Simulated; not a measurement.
# Se2Cr, a composed functional: a self-consistent calculation at fixed positions

Program: an electronic-structure code (development build), plane waves with its own PAW datasets. The cell is a crystal's, with a point defect. It was generated, and needn't be a real material.

## Input

Lengths are in Å, energies in eV and positions fractional. Keys for the starting density, mixing and convergence are left out.

```yaml
crystal:
  lattice:
    - [0.036149, 3.902237, 0.086481]
    - [3.274913, -1.91981, -0.020303]
    - [-1.129513, 1.772518, -7.224504]
  atoms:
    - { symbol: Se, position: [0.764242, 0.680509, 0.144644] }
    - { symbol: Se, position: [0.194465, 0.328864, 0.843678] }
    - { symbol: Cr, position: [0.445776, 0.984814, 0.02364], spin: 3.0 }
kpoints:
  mp_grid: { grid: [3, 3, 2], shift: [0, 0, 0] }
magnetization:
  spin_polarized: true
scf:
  occupations: { method: fermi_dirac }
hamiltonian:
  pseudopotentials: { kind: paw }
  xc:
    exchange: pbe
    correlation: pbe
    exx: { coeff: 0.133, omega: 0.263 }
basis:
  ecutwfc: 420
```

## Result

The hybrid ran on the mesh above. Its free energy and density were then corrected to a 5×6×3 mesh, by adding the change that a PBE run showed between the two meshes.

- Free energy: -14317.5150 eV per cell, -4772.5050 eV per atom (its zero depends on the PAW datasets)
- Valence electrons: 46
- k-points at the start of the run: 10
- Spin: collinear
- Total spin moment of the cell: about 2.2 μB

Electrons near each atom are the smooth valence density's integral over a sphere (radii in Å: Se 1.40, Cr 1.40). The spheres may overlap, only waves up to 11 Å⁻¹ are summed, and the values aren't ionic charges. The spin moments are the program's own, from other spheres that don't overlap.

| Atom | Electrons | Spin moment, μB |
|---|---|---|
| Se 1 | 15.18 | -0.28 |
| Se 2 | 14.99 | -0.29 |
| Cr 3 | 13.53 | 2.72 |

Long-wave Fourier components of the smooth valence density, as its integral over the cell times exp(-iG·r), in electrons:

| h k l | d, Å | Re | Im |
|---|---|---|---|
| 0 0 1 | 7.254 | 30.0 | -1.23 |
| 0 0 2 | 3.627 | 2.42 | -3.63 |
| 1 0 0 | 3.365 | -4.42 | -2.70 |
| 1 -1 1 | 3.274 | -11.2 | -1.22 |
| 0 1 0 | 3.249 | -0.47 | 1.25 |
| 1 -1 0 | 3.211 | 7.85 | 0.42 |
| 1 0 1 | 3.188 | 10.9 | 1.56 |
| 0 1 -1 | 3.163 | -12.7 | 3.80 |
| 1 0 -1 | 2.933 | -22.3 | -5.66 |
| 0 1 1 | 2.800 | 18.4 | -0.36 |
| 1 -1 2 | 2.800 | -26.0 | -3.57 |
| 1 -1 -1 | 2.685 | 11.4 | -0.93 |
| 0 1 -2 | 2.643 | -6.11 | 4.73 |
| 1 0 2 | 2.613 | 8.15 | 3.01 |

This state isn't known to be the ground state.
